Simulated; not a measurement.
# S4Ho2, PBE with spin-orbit coupling: a self-consistent calculation at fixed positions

Program: an electronic-structure code (development build), plane waves with its own PAW datasets. The cell is a known structure type with other elements put in, at an estimated volume. It was generated, and needn't be a real material.

## Input

Lengths are in Å, energies in eV and positions fractional. Keys for the starting density, mixing and convergence are left out.

```yaml
crystal:
  lattice:
    - [3.966279, 0.0, 0.0]
    - [0.0, 3.966279, 0.0]
    - [0.0, 0.0, 8.09218]
  atoms:
    - { symbol: S, position: [0.0, 0.0, 0.0] }
    - { symbol: S, position: [0.5, 0.5, 0.0] }
    - { symbol: S, position: [0.5, 0.0, 0.63] }
    - { symbol: S, position: [0.0, 0.5, 0.37] }
    - { symbol: Ho, position: [0.5, 0.0, 0.27], spin: 4, spin_axis: [0.67049, -0.73165, -0.12298] }
    - { symbol: Ho, position: [0.0, 0.5, 0.73], spin: 4, spin_axis: [0.67049, -0.73165, -0.12298] }
kpoints:
  mp_grid: { grid: [5, 5, 3], shift: [0.5, 0.5, 0.0] }
magnetization:
  noncollinear: true
  spin_orbit: true
scf:
  occupations: { method: methfessel_paxton, width: 0.0264 }
hamiltonian:
  pseudopotentials: { kind: paw_fr }
  xc: pbe
basis:
  ecutwfc: 420
```

## Result

- Free energy: -26282.3308 eV per cell, -4380.3885 eV per atom (its zero depends on the PAW datasets)
- Energy extrapolated to zero smearing: -26282.3310 eV per cell
- Valence electrons: 66
- k-points at the start of the run: 38
- Spin: spinor wavefunctions
- Total spin moment of the cell: about (-0.4, -6.3, -3.5) μB

Electrons near each atom are the smooth valence density's integral over a sphere (radii in Å: S 1.32, Ho 1.40). The spheres may overlap, only waves up to 11 Å⁻¹ are summed, and the values aren't ionic charges. The spin moments are the program's own, under a smooth weight round each atom that overlaps its neighbours', so an atom can show some of a neighbour's spin and they needn't add up to the total.

| Atom | Electrons | Spin moment (x, y, z), μB |
|---|---|---|
| S 1 | 5.15 | 0.00, 0.01, 0.00 |
| S 2 | 5.15 | 0.00, 0.01, 0.00 |
| S 3 | 5.32 | 0.00, -0.04, -0.02 |
| S 4 | 5.32 | 0.00, -0.04, -0.02 |
| Ho 5 | 18.70 | -0.18, -3.00, -1.65 |
| Ho 6 | 18.70 | -0.18, -3.00, -1.65 |

Long-wave Fourier components of the smooth valence density, as its integral over the cell times exp(-iG·r), in electrons:

| h k l | d, Å | Re | Im |
|---|---|---|---|
| 0 0 1 | 8.092 | -1.60 | 0.00 |
| 0 0 2 | 4.046 | -23.7 | 0.00 |
| 0 1 1 | 3.562 | 0.00 | -24.5 |
| 0 1 -1 | 3.562 | 0.00 | 24.5 |
| 1 0 1 | 3.562 | 0.00 | 24.5 |
| 1 0 -1 | 3.562 | 0.00 | -24.5 |
| 0 1 2 | 2.832 | 0.00 | 1.62 |
| 0 1 -2 | 2.832 | 0.00 | -1.62 |
| 1 0 2 | 2.832 | 0.00 | -1.62 |
| 1 0 -2 | 2.832 | 0.00 | 1.62 |
| 1 1 0 | 2.805 | -25.7 | 0.00 |
| 1 -1 0 | 2.805 | -25.7 | 0.00 |
| 0 0 3 | 2.697 | 16.4 | 0.00 |
| 1 1 1 | 2.650 | 9.97 | 0.00 |

A later search on this cell and these settings reached a state 1.0 meV per atom lower, so the state above isn't the ground state. An open f shell has many self-consistent states, and a run often ends in a higher one.
